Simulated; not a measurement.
# K4O4NCs2Ru2, LDA: a self-consistent calculation at fixed positions

Program: an electronic-structure code (development build), plane waves with its own PAW datasets. The cell is a crystal's, with a point defect. It was generated, and needn't be a real material.

## Input

Lengths are in Å, energies in eV and positions fractional. Keys for the starting density, mixing and convergence are left out.

```yaml
crystal:
  lattice:
    - [3.444098, 5.632211, -0.168172]
    - [3.542377, -5.693276, 0.003101]
    - [0.375439, 0.103356, -6.920215]
  atoms:
    - { symbol: K, position: [0.780933, 0.232546, 0.006196] }
    - { symbol: K, position: [0.219216, 0.777302, 0.001528] }
    - { symbol: O, position: [0.56126, 0.853653, 0.774976] }
    - { symbol: O, position: [0.142103, 0.43194, 0.228363] }
    - { symbol: "N", position: [0.431314, 0.137029, 0.222892] }
    - { symbol: O, position: [0.859445, 0.574741, 0.776717] }
    - { symbol: Cs, position: [0.32462, 0.330944, 0.797738] }
    - { symbol: Cs, position: [0.673855, 0.67592, 0.197907] }
    - { symbol: Ru, position: [0.191607, 0.192255, 0.320663] }
    - { symbol: Ru, position: [0.793361, 0.807169, 0.687187] }
    - { symbol: O, position: [0.003997, 0.003974, 0.509118] }
    - { symbol: K, position: [0.238664, 0.759017, 0.492361] }
    - { symbol: K, position: [0.756749, 0.243834, 0.505026] }
kpoints:
  mp_grid: { grid: [3, 3, 3], shift: [0.0, 0.0, 0.0] }
magnetization:
  spin_polarized: false
scf:
  occupations: { method: tetrahedron }
  lower_state_search: "off"
hamiltonian:
  pseudopotentials: { kind: paw }
  xc: lda
total_charge: -1
basis:
  ecutwfc: 420
```

## Result

- Free energy: -31096.4612 eV per cell, -2392.0355 eV per atom (its zero depends on the PAW datasets)
- Valence electrons: 116
- k-points at the start of the run: 14
- Spin: not polarised

Electrons near each atom are the smooth valence density's integral over a sphere (radii in Å: K 1.40, O 0.95, N 1.02, Cs 1.40, Ru 1.40). The spheres may overlap, only waves up to 11 Å⁻¹ are summed, and the values aren't ionic charges.

| Atom | Electrons |
|---|---|
| K 1 | 7.97 |
| K 2 | 7.96 |
| O 3 | 5.70 |
| O 4 | 5.62 |
| N 5 | 4.74 |
| O 6 | 5.61 |
| Cs 7 | 6.74 |
| Cs 8 | 6.73 |
| Ru 9 | 16.06 |
| Ru 10 | 16.19 |
| O 11 | 5.84 |
| K 12 | 7.92 |
| K 13 | 7.92 |

Long-wave Fourier components of the smooth valence density, as its integral over the cell times exp(-iG·r), in electrons:

| h k l | d, Å | Re | Im |
|---|---|---|---|
| 0 0 1 | 6.907 | -9.54 | 1.07 |
| 0 1 0 | 5.985 | 8.33 | 1.09 |
| 1 0 0 | 5.882 | 9.78 | 0.38 |
| 1 -1 0 | 5.660 | 11.8 | 1.71 |
| 1 0 1 | 4.671 | -34.0 | -0.89 |
| 0 1 1 | 4.641 | -34.1 | 1.52 |
| 1 -1 1 | 4.446 | -12.5 | 0.44 |
| 0 1 -1 | 4.414 | 14.9 | 0.35 |
| 1 -1 -1 | 4.313 | -12.4 | -1.43 |
| 1 0 -1 | 4.307 | 16.8 | 2.32 |
| 1 1 0 | 3.483 | -10.2 | -1.91 |
| 0 0 2 | 3.454 | -10.6 | 0.12 |
| 1 -2 0 | 3.345 | 5.85 | 0.56 |
| 2 -1 0 | 3.291 | 4.74 | -0.82 |

This state isn't known to be the ground state.
